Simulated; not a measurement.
# Nb2Sn2, PBE: a self-consistent calculation at fixed positions

Program: an electronic-structure code (development build), plane waves with its own PAW datasets. The cell is a known structure type with other elements put in, then strained and with its atoms displaced. It was generated, and needn't be a real material.

## Input

Lengths are in Å, energies in eV and positions fractional. Keys for the starting density, mixing and convergence are left out.

```yaml
crystal:
  lattice:
    - [0.005519, 3.522076, 0.006161]
    - [3.504347, 0.005519, -0.009723]
    - [1.771571, 1.753254, -6.065954]
  atoms:
    - { symbol: Nb, position: [0.993217, 0.995062, 0.000214] }
    - { symbol: Nb, position: [0.745848, 0.270789, 0.493089] }
    - { symbol: Sn, position: [0.504518, 0.496495, 0.996534] }
    - { symbol: Sn, position: [0.231571, 0.743245, 0.501925] }
kpoints:
  mp_grid: { grid: [5, 5, 3], shift: [0.0, 0.5, 0.5] }
magnetization:
  spin_polarized: false
scf:
  occupations: { method: fermi_dirac }
hamiltonian:
  pseudopotentials: { kind: paw }
  xc: pbe
basis:
  ecutwfc: 420
```

## Result

- Free energy: -21147.8441 eV per cell, -5286.9610 eV per atom (its zero depends on the PAW datasets)
- Energy extrapolated to zero smearing: -21147.7801 eV per cell
- Valence electrons: 54
- k-points at the start of the run: 38
- Spin: not polarised

Electrons near each atom are the smooth valence density's integral over a sphere (radii in Å: Nb 1.40, Sn 1.40). The spheres may overlap, only waves up to 11 Å⁻¹ are summed, and the values aren't ionic charges.

| Atom | Electrons |
|---|---|
| Nb 1 | 11.76 |
| Nb 2 | 11.77 |
| Sn 3 | 12.94 |
| Sn 4 | 12.95 |

Long-wave Fourier components of the smooth valence density, as its integral over the cell times exp(-iG·r), in electrons:

| h k l | d, Å | Re | Im |
|---|---|---|---|
| 0 0 1 | 6.064 | 0.01 | -0.09 |
| 1 0 0 | 3.385 | -0.44 | -0.63 |
| 1 0 1 | 3.379 | -1.69 | 1.63 |
| 0 1 1 | 3.372 | -0.32 | -1.47 |
| 0 1 0 | 3.362 | -2.68 | 1.39 |
| 0 0 2 | 3.032 | 30.5 | 0.75 |
| 1 0 -1 | 2.660 | -2.46 | 2.00 |
| 0 1 2 | 2.655 | -1.80 | 1.11 |
| 1 0 2 | 2.651 | -1.42 | -1.31 |
| 0 1 -1 | 2.641 | -0.03 | -1.32 |
| 1 1 1 | 2.488 | 0.07 | -0.17 |
| 1 -1 0 | 2.480 | 0.07 | -1.59 |
| 1 1 2 | 2.303 | 21.7 | 1.31 |
| 1 -1 -1 | 2.301 | 21.7 | 0.67 |

This state isn't known to be the ground state.
